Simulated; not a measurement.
# I3RbGe, a composed functional: a self-consistent calculation at fixed positions

Program: an electronic-structure code (development build), plane waves with its own PAW datasets. The cell is a known structure type with other elements put in, at an estimated volume. It was generated, and needn't be a real material.

## Input

Lengths are in Å, energies in eV and positions fractional. Keys for the starting density, mixing and convergence are left out.

```yaml
crystal:
  lattice:
    - [4.163271, 2.403661, 3.523205]
    - [-4.163271, 2.403661, 3.523205]
    - [0.0, -4.807333, 3.523205]
  atoms:
    - { symbol: I, position: [0.50693, 0.99874, 0.50693] }
    - { symbol: I, position: [0.50693, 0.50693, 0.99874] }
    - { symbol: I, position: [0.99874, 0.50693, 0.50693] }
    - { symbol: Rb, position: [0.01, 0.01, 0.01] }
    - { symbol: Ge, position: [0.53943, 0.53943, 0.53943] }
kpoints:
  mp_grid: { grid: [3, 3, 3], shift: [0.5, 0.5, 0.5] }
magnetization:
  spin_polarized: false
scf:
  occupations: { method: fermi_dirac, width: 0.1173 }
  lower_state_search: "off"
hamiltonian:
  pseudopotentials: { kind: paw }
  xc: { exchange: { rpbe: 0.1, pbe: 0.9 }, correlation: pbesol }
basis:
  ecutwfc: 420
```

## Result

- Free energy: -30152.4358 eV per cell, -6030.4872 eV per atom (its zero depends on the PAW datasets)
- Energy extrapolated to zero smearing: -30152.4339 eV per cell
- Valence electrons: 74
- k-points at the start of the run: 6
- Spin: not polarised

Electrons near each atom are the smooth valence density's integral over a sphere (radii in Å: I 1.40, Rb 1.40, Ge 1.40). The spheres may overlap, only waves up to 11 Å⁻¹ are summed, and the values aren't ionic charges.

| Atom | Electrons |
|---|---|
| I 1 | 15.12 |
| I 2 | 15.12 |
| I 3 | 15.12 |
| Rb 4 | 7.41 |
| Ge 5 | 12.57 |

Long-wave Fourier components of the smooth valence density, as the integral over the cell of the density times exp(-iG·r), in electrons:

| h k l | d, Å | Re | Im |
|---|---|---|---|
| 0 1 0 | 5.957 | -19.7 | 3.98 |
| 0 0 1 | 5.957 | -19.7 | 3.98 |
| 1 0 0 | 5.957 | -19.7 | 3.98 |
| 0 1 1 | 4.263 | 2.65 | -6.26 |
| 1 1 0 | 4.263 | 2.65 | -6.26 |
| 1 0 1 | 4.263 | 2.65 | -6.26 |
| 1 0 -1 | 4.163 | 4.05 | 0.00 |
| 0 1 -1 | 4.163 | 4.05 | 0.00 |
| 1 -1 0 | 4.163 | 4.05 | 0.00 |
| 1 1 1 | 3.523 | 31.5 | 3.39 |
| 1 1 -1 | 3.412 | 28.5 | 1.33 |
| 1 -1 1 | 3.412 | 28.5 | 1.33 |
| 1 -1 -1 | 3.412 | 28.5 | -1.33 |
| 0 2 0 | 2.978 | 42.6 | -6.60 |

This state isn't known to be the ground state.
